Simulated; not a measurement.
# IrBaO3, r2SCAN: a self-consistent calculation at fixed positions

Program: an electronic-structure code (development build), plane waves with its own PAW datasets. The cell is strained, with displaced atoms. It was generated, and needn't be a real material.

## Input

Lengths are in Å, energies in eV and positions fractional. Keys for the starting density, mixing and convergence are left out.

```yaml
crystal:
  lattice:
    - [4.05913, 0.086455, -0.028957]
    - [0.086455, 4.097494, -0.023783]
    - [-0.028957, -0.023783, 4.247135]
  atoms:
    - { symbol: Ir, position: [0.971208, 0.958076, 0.006599] }
    - { symbol: Ba, position: [0.415622, 0.502639, 0.448327] }
    - { symbol: O, position: [0.467974, 0.998996, 0.032162] }
    - { symbol: O, position: [0.992022, 0.490233, 0.044329] }
    - { symbol: O, position: [0.989122, 0.984791, 0.486447] }
kpoints:
  mp_grid: { grid: [5, 5, 4], shift: [0.5, 0.5, 0.0] }
magnetization:
  spin_polarized: false
scf:
  occupations: { method: fermi_dirac }
  lower_state_search: "off"
hamiltonian:
  pseudopotentials: { kind: paw }
  xc: r2scan
basis:
  ecutwfc: 500
```

## Result

- Free energy: -19618.9092 eV per cell, -3923.7818 eV per atom (its zero depends on the PAW datasets)
- Energy extrapolated to zero smearing: -19618.8461 eV per cell
- Valence electrons: 45
- k-points at the start of the run: 51
- Spin: not polarised

Electrons near each atom are the smooth valence density's integral over a sphere (radii in Å: Ir 1.40, Ba 1.40, O 0.95). The spheres may overlap, only waves up to 11 Å⁻¹ are summed, and the values aren't ionic charges.

| Atom | Electrons |
|---|---|
| Ir 1 | 16.10 |
| Ba 2 | 7.45 |
| O 3 | 5.70 |
| O 4 | 5.74 |
| O 5 | 5.67 |

Long-wave Fourier components of the smooth valence density, as its integral over the cell times exp(-iG·r), in electrons:

| h k l | d, Å | Re | Im |
|---|---|---|---|
| 0 0 1 | 4.247 | 12.1 | -5.27 |
| 0 1 0 | 4.095 | 11.7 | 3.50 |
| 1 0 0 | 4.056 | 12.7 | -0.93 |
| 0 1 -1 | 2.964 | 8.03 | 1.17 |
| 1 0 -1 | 2.953 | 8.30 | 2.56 |
| 1 1 0 | 2.945 | 7.16 | 5.09 |
| 0 1 1 | 2.932 | 8.06 | 2.42 |
| 1 0 1 | 2.913 | 7.04 | 2.10 |
| 1 -1 0 | 2.823 | 7.50 | -0.11 |
| 1 1 -1 | 2.440 | -6.02 | 0.02 |
| 1 1 1 | 2.400 | -5.43 | 1.24 |
| 1 -1 -1 | 2.353 | -5.00 | -2.74 |
| 1 -1 1 | 2.349 | -4.72 | -1.49 |
| 0 0 2 | 2.123 | 16.3 | -2.20 |

This state isn't known to be the ground state.
